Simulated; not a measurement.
# F6CdTi, a composed functional: a self-consistent calculation at fixed positions

Program: an electronic-structure code (development build), plane waves with its own PAW datasets. The cell matches entry 1527894 of the Crystallography Open Database, at 1.000 times its volume per atom.

## Input

Lengths are in Å, energies in eV and positions fractional. Keys for the starting density, mixing and convergence are left out.

```yaml
crystal:
  lattice:
    - [5.360398, 0.0, 0.0]
    - [-2.680199, 4.642245, 0.0]
    - [-2.680199, 1.547415, 4.730352]
  atoms:
    - { symbol: F, position: [0.385, 0.96, 0.21] }
    - { symbol: F, position: [0.04, 0.215, 0.21] }
    - { symbol: F, position: [0.785, 0.615, 0.21] }
    - { symbol: F, position: [0.615, 0.04, 0.79] }
    - { symbol: F, position: [0.96, 0.785, 0.79] }
    - { symbol: F, position: [0.215, 0.385, 0.79] }
    - { symbol: Cd, position: [0.0, 0.0, 0.0] }
    - { symbol: Ti, position: [0.5, 0.5, 0.5] }
kpoints:
  mp_grid: { grid: [2, 2, 2], shift: [0, 0, 0] }
magnetization:
  spin_polarized: false
scf:
  occupations: { method: cold, width: 0.0118 }
hamiltonian:
  pseudopotentials: { kind: paw }
  xc:
    exchange: hjs_pbesol
    correlation: pbesol
    exx: { coeff: 0.183, omega: 0.204 }
basis:
  ecutwfc: 420
```

## Result

The hybrid ran on the mesh above. Its free energy and density were then corrected to a 4×4×4 mesh, by adding the change that a PBEsol run showed between the two meshes.

- Free energy: -15486.5539 eV per cell, -1935.8192 eV per atom (its zero depends on the PAW datasets)
- Valence electrons: 74
- k-points at the start of the run: 4
- Spin: not polarised

Electrons near each atom are the smooth valence density's integral over a sphere (radii in Å: F 0.96, Cd 1.40, Ti 1.40). The spheres may overlap, only waves up to 11 Å⁻¹ are summed, and the values aren't ionic charges.

| Atom | Electrons |
|---|---|
| F 1 | 6.71 |
| F 2 | 6.71 |
| F 3 | 6.71 |
| F 4 | 6.71 |
| F 5 | 6.71 |
| F 6 | 6.71 |
| Cd 7 | 20.35 |
| Ti 8 | 9.81 |

Long-wave Fourier components of the smooth valence density, as its integral over the cell times exp(-iG·r), in electrons:

| h k l | d, Å | Re | Im |
|---|---|---|---|
| 0 0 1 | 4.730 | 17.2 | 0.00 |
| 0 1 0 | 4.412 | 13.0 | 0.00 |
| 1 0 0 | 4.412 | 13.0 | 0.00 |
| 1 -1 -1 | 4.412 | 13.0 | 0.00 |
| 0 1 1 | 3.885 | 23.9 | 0.00 |
| 1 0 -1 | 3.885 | 23.9 | 0.00 |
| 1 -1 0 | 3.885 | 23.9 | 0.00 |
| 0 1 -1 | 2.819 | 21.3 | 0.00 |
| 1 0 1 | 2.819 | 21.3 | 0.00 |
| 1 -1 -2 | 2.819 | 21.3 | 0.00 |
| 1 1 0 | 2.680 | 4.40 | 0.00 |
| 1 -2 -1 | 2.680 | 4.40 | 0.00 |
| 2 -1 -1 | 2.680 | 4.40 | 0.00 |
| 0 1 2 | 2.421 | 1.55 | 0.00 |

This state isn't known to be the ground state.
